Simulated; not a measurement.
# Bi4Ce2Au2, r2SCAN: a self-consistent calculation at fixed positions

Program: an electronic-structure code (development build), plane waves with its own PAW datasets. The cell is a slab in vacuum. It was generated, and needn't be a real material.

## Input

Lengths are in Å, energies in eV and positions fractional. Keys for the starting density, mixing and convergence are left out.

```yaml
crystal:
  lattice:
    - [10.437624, 0.0, 0.0]
    - [-0.192023, -9.822516, 0.0]
    - [0.0, 0.0, 10.731085]
  atoms:
    - { symbol: Bi, position: [0.064192, 0.81012, 0.151544], spin: 0.0 }
    - { symbol: Bi, position: [0.346972, 0.183683, 0.056669], spin: 0.0 }
    - { symbol: Ce, position: [0.352273, 0.750607, 0.051577], spin: 1.0 }
    - { symbol: Ce, position: [0.043195, 0.241656, 0.139244], spin: 1.0 }
    - { symbol: Bi, position: [0.834168, 0.480375, 0.02996], spin: 0.0 }
    - { symbol: Bi, position: [0.549089, 0.49822, 0.128768], spin: 0.0 }
    - { symbol: Au, position: [0.859053, 0.985516, 0.043849], spin: 0.0 }
    - { symbol: Au, position: [0.54391, 0.013945, 0.146304], spin: 0.0 }
kpoints:
  mp_grid: { grid: [2, 2, 1], shift: [0.0, 0.0, 0.0] }
magnetization:
  spin_polarized: true
scf:
  occupations: { method: fermi_dirac }
hamiltonian:
  pseudopotentials: { kind: paw }
  xc: r2scan
basis:
  ecutwfc: 500
```

## Result

- Free energy: -89143.2241 eV per cell, -11142.9030 eV per atom (its zero depends on the PAW datasets)
- Energy extrapolated to zero smearing: -89143.0548 eV per cell
- Valence electrons: 122
- k-points at the start of the run: 4
- Spin: collinear
- Total spin moment of the cell: about 4.8 μB

Electrons near each atom are the smooth valence density's integral over a sphere (radii in Å: Bi 1.40, Ce 1.40, Au 1.40). The spheres may overlap, only waves up to 11 Å⁻¹ are summed, and the values aren't ionic charges. The spin moments are the program's own, from other spheres that don't overlap.

| Atom | Electrons | Spin moment, μB |
|---|---|---|
| Bi 1 | 12.75 | 0.11 |
| Bi 2 | 12.75 | 0.07 |
| Ce 3 | 9.24 | 1.43 |
| Ce 4 | 9.23 | 1.46 |
| Bi 5 | 12.72 | 0.24 |
| Bi 6 | 12.73 | 0.08 |
| Au 7 | 17.67 | 0.05 |
| Au 8 | 17.68 | 0.04 |

Long-wave Fourier components of the smooth valence density, as the integral over the cell of the density times exp(-iG·r), in electrons:

| h k l | d, Å | Re | Im |
|---|---|---|---|
| 0 0 1 | 10.731 | 91.2 | -60.7 |
| 1 0 0 | 10.436 | -3.60 | 7.19 |
| 0 1 0 | 9.822 | 19.8 | -1.57 |
| 1 0 1 | 7.481 | -1.26 | 13.4 |
| 1 0 -1 | 7.481 | -0.96 | 1.91 |
| 0 1 1 | 7.245 | 14.0 | -15.3 |
| 0 1 -1 | 7.245 | 12.9 | 10.3 |
| 1 -1 0 | 7.223 | 1.68 | -9.25 |
| 1 1 0 | 7.084 | 2.80 | 1.60 |
| 1 -1 1 | 5.992 | -1.82 | -5.17 |
| 1 -1 -1 | 5.992 | 7.95 | -6.88 |
| 1 1 1 | 5.912 | 5.49 | -1.65 |
| 1 1 -1 | 5.912 | -1.31 | 1.42 |
| 0 0 2 | 5.365 | 30.6 | -73.4 |

This state isn't known to be the ground state. An open f shell has many self-consistent states, and a run often ends in a higher one.
